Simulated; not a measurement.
# SnS2, a composed functional: a self-consistent calculation at fixed positions

Program: an electronic-structure code (development build), plane waves with its own PAW datasets. The cell is a known structure type with other elements put in, then strained and with its atoms displaced. It was generated, and needn't be a real material.

## Input

Lengths are in Å, energies in eV and positions fractional. Keys for the starting density, mixing and convergence are left out.

```yaml
crystal:
  lattice:
    - [3.67459, 0.018502, -0.032665]
    - [-1.821272, 3.247416, 0.023787]
    - [-0.05258, 0.013855, 5.930476]
  atoms:
    - { symbol: Sn, position: [0.016465, 0.035779, 0.018262] }
    - { symbol: S, position: [0.297713, 0.656246, 0.230495] }
    - { symbol: S, position: [0.616247, 0.275554, 0.778202] }
kpoints:
  mp_grid: { grid: [6, 6, 3], shift: [0.0, 0.0, 0.0] }
magnetization:
  spin_polarized: false
scf:
  occupations: { method: tetrahedron }
  lower_state_search: "off"
hamiltonian:
  pseudopotentials: { kind: paw }
  xc: { exchange: r2scan, correlation: pbesol }
basis:
  ecutwfc: 500
```

## Result

- Free energy: -7866.2672 eV per cell, -2622.0891 eV per atom (its zero depends on the PAW datasets)
- Valence electrons: 26
- k-points at the start of the run: 56
- Spin: not polarised

Electrons near each atom are the smooth valence density's integral over a sphere (radii in Å: Sn 1.40, S 1.32). The spheres may overlap, only waves up to 11 Å⁻¹ are summed, and the values aren't ionic charges.

| Atom | Electrons |
|---|---|
| Sn 1 | 12.33 |
| S 2 | 5.48 |
| S 3 | 5.41 |

Long-wave Fourier components of the smooth valence density, as its integral over the cell times exp(-iG·r), in electrons:

| h k l | d, Å | Re | Im |
|---|---|---|---|
| 0 0 1 | 5.930 | 13.0 | -1.32 |
| 0 1 0 | 3.256 | 6.23 | -2.34 |
| 1 0 0 | 3.214 | 5.37 | -1.73 |
| 1 -1 0 | 3.186 | 4.93 | 0.83 |
| 0 0 2 | 2.965 | 3.06 | -1.55 |
| 0 1 1 | 2.860 | 11.4 | -1.79 |
| 0 1 -1 | 2.849 | 3.08 | -2.04 |
| 1 0 -1 | 2.841 | 11.2 | 1.17 |
| 1 -1 -1 | 2.828 | 3.17 | 1.44 |
| 1 0 1 | 2.810 | 3.22 | -2.73 |
| 1 -1 1 | 2.786 | 10.9 | 0.14 |
| 0 1 2 | 2.198 | 6.95 | -2.45 |
| 1 0 -2 | 2.194 | 7.70 | 1.35 |
| 1 -1 -2 | 2.190 | 6.15 | 2.10 |

This state isn't known to be the ground state.
